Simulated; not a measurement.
# O7Pr, revPBE: a self-consistent calculation at fixed positions

Program: an electronic-structure code (development build), plane waves with its own PAW datasets. The system is an isolated atom, molecule or cluster in a periodic box.

## Input

Lengths are in Å, energies in eV and positions fractional. Keys for the starting density, mixing and convergence are left out.

```yaml
crystal:
  lattice:
    - [15.346217, 0.0, 0.0]
    - [0.0, 15.346217, 0.0]
    - [0.0, 0.0, 15.346217]
  atoms:
    - { symbol: O, position: [0.458448184, 0.372037096, 0.598677132] }
    - { symbol: O, position: [0.524023309, 0.372037096, 0.408220078] }
    - { symbol: O, position: [0.458448184, 0.627962904, 0.598677132] }
    - { symbol: O, position: [0.588807512, 0.5, 0.629059896] }
    - { symbol: Pr, position: [0.5, 0.5, 0.5], spin: 2 }
    - { symbol: O, position: [0.350679957, 0.5, 0.476039571] }
    - { symbol: O, position: [0.524023309, 0.627962904, 0.408220078] }
    - { symbol: O, position: [0.649126983, 0.5, 0.445656807] }
kpoints:
  mp_grid: { grid: [1, 1, 1], shift: [0.0, 0.0, 0.0] }
magnetization:
  spin_polarized: true
scf:
  occupations: { method: cold, width: 0.0175 }
hamiltonian:
  pseudopotentials: { kind: paw }
  xc: revpbe
total_charge: 1
basis:
  ecutwfc: 420
```

## Result

- Free energy: -10892.0523 eV per cell, -1361.5065 eV per atom (its zero depends on the PAW datasets)
- Energy extrapolated to zero smearing: -10892.0523 eV per cell
- Valence electrons: 54
- k-points at the start of the run: 1
- Spin: collinear
- Total spin moment of the cell: about -10.0 μB

Electrons near each atom are the smooth valence density's integral over a sphere (radii in Å: O 0.95, Pr 1.40). The spheres may overlap, only waves up to 11 Å⁻¹ are summed, and the values aren't ionic charges. The spin moments are the program's own, from other spheres that don't overlap.

| Atom | Electrons | Spin moment, μB |
|---|---|---|
| O 1 | 5.08 | -1.68 |
| O 2 | 5.12 | -1.56 |
| O 3 | 5.08 | -1.68 |
| O 4 | 5.13 | -1.53 |
| Pr 5 | 10.34 | 1.53 |
| O 6 | 5.17 | -1.39 |
| O 7 | 5.12 | -1.56 |
| O 8 | 5.11 | -1.58 |

Long-wave Fourier components of the smooth valence density, as its integral over the cell times exp(-iG·r), in electrons:

| h k l | d, Å | Re | Im |
|---|---|---|---|
| 0 0 1 | 15.346 | -46.7 | 1.83 |
| 0 1 0 | 15.346 | -45.8 | 0.00 |
| 1 0 0 | 15.346 | -46.7 | 1.87 |
| 0 1 1 | 10.851 | 40.0 | -1.69 |
| 0 1 -1 | 10.851 | 40.0 | 1.69 |
| 1 0 1 | 10.851 | 41.5 | -3.09 |
| 1 0 -1 | 10.851 | 38.8 | 1.25 |
| 1 1 0 | 10.851 | 38.9 | -2.23 |
| 1 -1 0 | 10.851 | 38.9 | -2.23 |
| 1 1 1 | 8.860 | -34.2 | 3.28 |
| 1 1 -1 | 8.860 | -33.3 | -0.87 |
| 1 -1 1 | 8.860 | -34.2 | 3.28 |
| 1 -1 -1 | 8.860 | -33.3 | -0.87 |
| 0 0 2 | 7.673 | 28.4 | -0.72 |

This state isn't known to be the ground state.
